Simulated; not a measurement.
# Co2Nb2O8, PBE +U: a self-consistent calculation at fixed positions

Program: an electronic-structure code (development build), plane waves with its own PAW datasets. The cell matches entry 2002264 of the Crystallography Open Database, at 1.015 times its volume per atom.

## Input

Lengths are in Å, energies in eV and positions fractional. Keys for the starting density, mixing and convergence are left out.

```yaml
crystal:
  lattice:
    - [6.09417373, 1.88367197, 0.0]
    - [6.09417373, -1.88367197, 0.0]
    - [1.97866451, 0.0, -6.23755186]
  atoms:
    - { symbol: Co, position: [0.1947, 0.1947, 0.1998] }
    - { symbol: Co, position: [0.8053, 0.8053, 0.8002] }
    - { symbol: Nb, position: [0.1026, 0.1026, 0.7678] }
    - { symbol: Nb, position: [0.8974, 0.8974, 0.2322] }
    - { symbol: O, position: [0.263, 0.263, 0.857] }
    - { symbol: O, position: [0.737, 0.737, 0.143] }
    - { symbol: O, position: [0.36, 0.36, 0.202] }
    - { symbol: O, position: [0.64, 0.64, 0.798] }
    - { symbol: O, position: [0.059, 0.059, 0.133] }
    - { symbol: O, position: [0.941, 0.941, 0.867] }
    - { symbol: O, position: [0.137, 0.137, 0.488] }
    - { symbol: O, position: [0.863, 0.863, 0.512] }
kpoints:
  mp_grid: { grid: [5, 5, 3], shift: [0.0, 0.0, 0.5] }
magnetization:
  spin_polarized: true
scf:
  occupations: { method: fermi_dirac, width: 0.0395 }
hamiltonian:
  pseudopotentials: { kind: paw }
  xc: pbe
  hubbard:
    projectors: all-electron-ortho-atomic
    sites: [{ species: Co, l: d, u_eff: 5.45 }]
basis:
  ecutwfc: 420
```

## Result

- Free energy: -23893.6271 eV per cell, -1991.1356 eV per atom (its zero depends on the PAW datasets)
- Energy extrapolated to zero smearing: -23893.6271 eV per cell
- Valence electrons: 108
- k-points at the start of the run: 38 (the crystal's symmetry wasn't imposed)
- Spin: collinear, with every site's spin moment under 0.01 μB

Electrons near each atom are the smooth valence density's integral over a sphere (radii in Å: Co 1.39, Nb 1.40, O 0.95). The spheres may overlap, only waves up to 11 Å⁻¹ are summed, and the values aren't ionic charges.

| Atom | Electrons |
|---|---|
| Co 1 | 17.57 |
| Co 2 | 17.57 |
| Nb 3 | 12.41 |
| Nb 4 | 12.41 |
| O 5 | 5.68 |
| O 6 | 5.68 |
| O 7 | 5.81 |
| O 8 | 5.81 |
| O 9 | 5.80 |
| O 10 | 5.80 |
| O 11 | 5.84 |
| O 12 | 5.84 |

Long-wave Fourier components of the smooth valence density, as its integral over the cell times exp(-iG·r), in electrons:

| h k l | d, Å | Re | Im |
|---|---|---|---|
| 0 0 1 | 6.238 | 18.7 | 0.00 |
| 1 1 0 | 5.809 | -24.3 | 0.00 |
| 1 1 1 | 5.087 | -3.60 | 0.00 |
| 1 1 -1 | 3.726 | -7.43 | 0.00 |
| 0 1 0 | 3.584 | 30.1 | 0.00 |
| 1 0 0 | 3.584 | 30.1 | 0.00 |
| 0 1 1 | 3.241 | -15.5 | 0.00 |
| 1 0 1 | 3.241 | -15.5 | 0.00 |
| 1 1 2 | 3.177 | 5.54 | 0.00 |
| 0 0 2 | 3.119 | -35.2 | 0.00 |
| 2 2 1 | 3.003 | 34.8 | 0.00 |
| 0 1 -1 | 2.989 | 18.1 | 0.00 |
| 1 0 -1 | 2.989 | 18.1 | 0.00 |
| 2 2 0 | 2.905 | -14.1 | 0.00 |

This state isn't known to be the ground state.
